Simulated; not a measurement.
# Co, r2SCAN: a self-consistent calculation at fixed positions

Program: an electronic-structure code (development build), plane waves with its own PAW datasets. The cell matches entry 1534891 of the Crystallography Open Database, at 1.144 times its volume per atom.

## Input

Lengths are in Å, energies in eV and positions fractional. Keys for the starting density, mixing and convergence are left out.

```yaml
crystal:
  lattice:
    - [0.0, 1.788651, 1.788651]
    - [1.788651, 0.0, 1.788651]
    - [1.788651, 1.788651, 0.0]
  atoms:
    - { symbol: Co, position: [0.0, 0.0, 0.0] }
kpoints:
  mp_grid: { grid: [8, 8, 8], shift: [0.0, 0.0, 0.0] }
magnetization:
  spin_polarized: false
scf:
  occupations: { method: fermi_dirac, width: 0.0334 }
  lower_state_search: "off"
hamiltonian:
  pseudopotentials: { kind: paw }
  xc: r2scan
basis:
  ecutwfc: 500
```

## Result

- Free energy: -5130.8852 eV per cell, -5130.8852 eV per atom (its zero depends on the PAW datasets)
- Energy extrapolated to zero smearing: -5130.8796 eV per cell
- Valence electrons: 17
- k-points at the start of the run: 29
- Spin: not polarised

Electrons near each atom are the smooth valence density's integral over a sphere (radii in Å: Co 1.39). The spheres may overlap, only waves up to 11 Å⁻¹ are summed, and the values aren't ionic charges.

| Atom | Electrons |
|---|---|
| Co 1 | 16.86 |

Long-wave Fourier components of the smooth valence density, as its integral over the cell times exp(-iG·r), in electrons:

| h k l | d, Å | Re | Im |
|---|---|---|---|
| 0 1 0 | 2.065 | 9.78 | 0.00 |
| 1 0 0 | 2.065 | 9.78 | 0.00 |
| 0 0 1 | 2.065 | 9.78 | 0.00 |
| 1 1 1 | 2.065 | 9.78 | 0.00 |
| 0 1 1 | 1.789 | 8.61 | 0.00 |
| 1 0 1 | 1.789 | 8.61 | 0.00 |
| 1 1 0 | 1.789 | 8.61 | 0.00 |
| 0 1 -1 | 1.265 | 5.55 | 0.00 |
| 1 0 -1 | 1.265 | 5.55 | 0.00 |
| 1 2 1 | 1.265 | 5.55 | 0.00 |
| 1 -1 0 | 1.265 | 5.55 | 0.00 |
| 2 1 1 | 1.265 | 5.55 | 0.00 |
| 1 1 2 | 1.265 | 5.55 | 0.00 |
| 0 2 1 | 1.079 | 4.13 | 0.00 |

This state isn't known to be the ground state.
